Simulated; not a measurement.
# SmO6Ba2Re, PBE: a self-consistent calculation at fixed positions

Program: an electronic-structure code (development build), plane waves with its own PAW datasets. The cell is a slab in vacuum. It was generated, and needn't be a real material.

## Input

Lengths are in Å, energies in eV and positions fractional. Keys for the starting density, mixing and convergence are left out.

```yaml
crystal:
  lattice:
    - [6.120366, 0.0, 0.0]
    - [-3.05511, 5.264434, 0.0]
    - [0.0, 0.0, 14.114142]
  atoms:
    - { symbol: Sm, position: [0.564921, 0.457849, 0.040638] }
    - { symbol: O, position: [0.036603, 0.954049, 0.305998] }
    - { symbol: O, position: [0.539637, 0.9671, 0.315724] }
    - { symbol: O, position: [0.380919, 0.616331, 0.134551] }
    - { symbol: O, position: [0.874392, 0.644664, 0.133379] }
    - { symbol: O, position: [0.370951, 0.134703, 0.129522] }
    - { symbol: O, position: [0.036134, 0.466283, 0.303937] }
    - { symbol: Ba, position: [0.545836, 0.461907, 0.308005] }
    - { symbol: Ba, position: [0.861317, 0.108108, 0.12729] }
    - { symbol: Re, position: [0.228963, 0.806358, 0.222128] }
kpoints:
  mp_grid: { grid: [4, 4, 1], shift: [0.0, 0.5, 0.0] }
magnetization:
  spin_polarized: false
scf:
  occupations: { method: fermi_dirac }
  lower_state_search: "off"
hamiltonian:
  pseudopotentials: { kind: paw }
  xc: pbe
basis:
  ecutwfc: 420
```

## Result

- Free energy: -34414.7070 eV per cell, -3441.4707 eV per atom (its zero depends on the PAW datasets)
- Energy extrapolated to zero smearing: -34414.2143 eV per cell
- Valence electrons: 87
- k-points at the start of the run: 8
- Spin: not polarised

Electrons near each atom are the smooth valence density's integral over a sphere (radii in Å: Sm 1.40, O 0.95, Ba 1.40, Re 1.40). The spheres may overlap, only waves up to 11 Å⁻¹ are summed, and the values aren't ionic charges.

| Atom | Electrons |
|---|---|
| Sm 1 | 14.02 |
| O 2 | 5.44 |
| O 3 | 5.44 |
| O 4 | 5.58 |
| O 5 | 5.62 |
| O 6 | 5.62 |
| O 7 | 5.44 |
| Ba 8 | 7.28 |
| Ba 9 | 7.31 |
| Re 10 | 13.22 |

Long-wave Fourier components of the smooth valence density, as its integral over the cell times exp(-iG·r), in electrons:

| h k l | d, Å | Re | Im |
|---|---|---|---|
| 0 0 1 | 14.114 | 26.1 | -63.7 |
| 0 0 2 | 7.057 | -20.9 | -19.6 |
| 1 0 0 | 5.293 | -10.4 | -4.90 |
| 1 -1 0 | 5.289 | 1.60 | -13.5 |
| 0 1 0 | 5.264 | -7.69 | 7.67 |
| 1 0 1 | 4.956 | -18.7 | 4.82 |
| 1 0 -1 | 4.956 | -1.23 | 1.35 |
| 1 -1 1 | 4.953 | 1.11 | -1.63 |
| 1 -1 -1 | 4.953 | 16.6 | -13.3 |
| 0 1 1 | 4.933 | 0.00 | -2.07 |
| 0 1 -1 | 4.933 | -19.8 | -0.87 |
| 0 0 3 | 4.705 | 5.47 | -2.70 |
| 1 0 2 | 4.235 | -11.9 | 17.9 |
| 1 0 -2 | 4.235 | -9.40 | 9.19 |

This state isn't known to be the ground state.
